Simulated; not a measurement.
# O4Se4TiGd4, PBE: a self-consistent calculation at fixed positions

Program: an electronic-structure code (development build), plane waves with its own PAW datasets. The cell is strained, with displaced atoms. It was generated, and needn't be a real material.

## Input

Lengths are in Å, energies in eV and positions fractional. Keys for the starting density, mixing and convergence are left out.

```yaml
crystal:
  lattice:
    - [0.076181, 3.758599, 0.017634]
    - [7.885506, -1.719404, -0.053669]
    - [-3.347397, 1.769832, -8.593327]
  atoms:
    - { symbol: O, position: [0.318646, 0.055329, 0.420733] }
    - { symbol: O, position: [0.69399, 0.960065, 0.596758] }
    - { symbol: Se, position: [0.6139, 0.234455, 0.989299] }
    - { symbol: Se, position: [0.379955, 0.770989, 0.023905] }
    - { symbol: Se, position: [0.096762, 0.6027, 0.368925] }
    - { symbol: Se, position: [0.873051, 0.415723, 0.651661] }
    - { symbol: Ti, position: [0.972076, 0.984079, 0.998812] }
    - { symbol: Gd, position: [0.475467, 0.297744, 0.330958] }
    - { symbol: Gd, position: [0.563314, 0.738054, 0.669395] }
    - { symbol: O, position: [0.948306, 0.114636, 0.216496] }
    - { symbol: O, position: [0.036731, 0.883629, 0.787622] }
    - { symbol: Gd, position: [0.793617, 0.893526, 0.305308] }
    - { symbol: Gd, position: [0.204899, 0.126917, 0.676393] }
kpoints:
  mp_grid: { grid: [5, 3, 2], shift: [0.5, 0.0, 0.5] }
magnetization:
  spin_polarized: false
scf:
  occupations: { method: fermi_dirac }
  lower_state_search: "off"
hamiltonian:
  pseudopotentials: { kind: paw }
  xc: pbe
basis:
  ecutwfc: 420
```

## Result

- Free energy: -63968.2817 eV per cell, -4920.6371 eV per atom (its zero depends on the PAW datasets)
- Energy extrapolated to zero smearing: -63966.7154 eV per cell
- Valence electrons: 172
- k-points at the start of the run: 15
- Spin: not polarised

Electrons near each atom are the smooth valence density's integral over a sphere (radii in Å: O 0.95, Se 1.40, Ti 1.40, Gd 1.40). The spheres may overlap, only waves up to 11 Å⁻¹ are summed, and the values aren't ionic charges.

| Atom | Electrons |
|---|---|
| O 1 | 5.68 |
| O 2 | 5.71 |
| Se 3 | 14.99 |
| Se 4 | 15.09 |
| Se 5 | 15.03 |
| Se 6 | 15.00 |
| Ti 7 | 11.53 |
| Gd 8 | 15.81 |
| Gd 9 | 16.02 |
| O 10 | 5.75 |
| O 11 | 5.77 |
| Gd 12 | 15.92 |
| Gd 13 | 15.92 |

Long-wave Fourier components of the smooth valence density, as its integral over the cell times exp(-iG·r), in electrons:

| h k l | d, Å | Re | Im |
|---|---|---|---|
| 0 0 1 | 8.621 | -14.3 | -0.14 |
| 0 1 0 | 7.386 | 26.8 | 1.07 |
| 0 1 -1 | 6.991 | 16.6 | 1.27 |
| 0 1 1 | 4.816 | 13.1 | 0.94 |
| 0 1 -2 | 4.495 | 2.38 | 4.27 |
| 0 0 2 | 4.310 | -7.87 | -3.68 |
| 0 2 -1 | 3.949 | -19.3 | 5.08 |
| 0 2 0 | 3.693 | -16.4 | 5.33 |
| 1 0 0 | 3.665 | -2.18 | 6.39 |
| 1 -1 1 | 3.591 | -6.39 | 3.51 |
| 1 0 1 | 3.520 | -8.30 | 1.96 |
| 0 2 -2 | 3.495 | -4.43 | -7.82 |
| 1 -1 0 | 3.480 | 1.35 | -2.15 |
| 0 1 2 | 3.248 | 2.45 | -2.69 |

This state isn't known to be the ground state.
